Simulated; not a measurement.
# Cl4Cs4Hg, Hartree-Fock: a self-consistent calculation at fixed positions

Program: an electronic-structure code (development build), plane waves with its own PAW datasets. The system is an isolated atom, molecule or cluster in a periodic box.

## Input

Lengths are in Å, energies in eV and positions fractional. Keys for the starting density, mixing and convergence are left out.

```yaml
crystal:
  lattice:
    - [15.55034, 0.0, 0.0]
    - [0.0, 15.55034, 0.0]
    - [0.0, 0.0, 15.55034]
  atoms:
    - { symbol: Cl, position: [0.5, 0.5, 0.5] }
    - { symbol: Cs, position: [0.379293335, 0.384243857, 0.613066693] }
    - { symbol: Cs, position: [0.473259488, 0.384700129, 0.336160585] }
    - { symbol: Cs, position: [0.634828022, 0.612836003, 0.391488987] }
    - { symbol: Cl, position: [0.500085244, 0.265476321, 0.498734533] }
    - { symbol: Cs, position: [0.548322189, 0.612379732, 0.664785764] }
    - { symbol: Cl, position: [0.500085244, 0.72174807, 0.498734533] }
    - { symbol: Hg, position: [0.400019442, 0.612060341, 0.466674211] }
    - { symbol: Cl, position: [0.60808751, 0.728135874, 0.227649571] }
kpoints:
  mp_grid: { grid: [1, 1, 1], shift: [0, 0, 0] }
magnetization:
  spin_polarized: false
scf:
  occupations: { method: fermi_dirac, width: 0.0549 }
hamiltonian:
  pseudopotentials: { kind: paw }
  xc: hf
basis:
  ecutwfc: 420
```

## Result

- Free energy: -40375.3056 eV per cell, -4486.1451 eV per atom (its zero depends on the PAW datasets)
- Valence electrons: 84
- k-points at the start of the run: 1
- Spin: not polarised

Electrons near each atom are the smooth valence density's integral over a sphere (radii in Å: Cl 1.28, Cs 1.40, Hg 1.40). The spheres may overlap, only waves up to 11 Å⁻¹ are summed, and the values aren't ionic charges.

| Atom | Electrons |
|---|---|
| Cl 1 | 6.41 |
| Cs 2 | 6.66 |
| Cs 3 | 6.66 |
| Cs 4 | 6.67 |
| Cl 5 | 6.24 |
| Cs 6 | 6.65 |
| Cl 7 | 6.35 |
| Hg 8 | 18.69 |
| Cl 9 | 6.20 |

Long-wave Fourier components of the smooth valence density, as its integral over the cell times exp(-iG·r), in electrons:

| h k l | d, Å | Re | Im |
|---|---|---|---|
| 0 0 1 | 15.550 | -60.9 | -11.6 |
| 0 1 0 | 15.550 | -49.6 | 19.8 |
| 1 0 0 | 15.550 | -70.4 | -5.52 |
| 0 1 1 | 10.996 | 46.0 | -6.91 |
| 0 1 -1 | 10.996 | 30.6 | -14.9 |
| 1 0 1 | 10.996 | 57.8 | 19.7 |
| 1 0 -1 | 10.996 | 45.5 | 2.23 |
| 1 1 0 | 10.996 | 34.3 | -7.74 |
| 1 -1 0 | 10.996 | 47.7 | 21.8 |
| 1 1 1 | 8.978 | -38.3 | -0.16 |
| 1 1 -1 | 8.978 | -27.4 | 0.98 |
| 1 -1 1 | 8.978 | -28.2 | -21.4 |
| 1 -1 -1 | 8.978 | -32.4 | -10.6 |
| 0 0 2 | 7.775 | 26.5 | 5.79 |

This state isn't known to be the ground state.
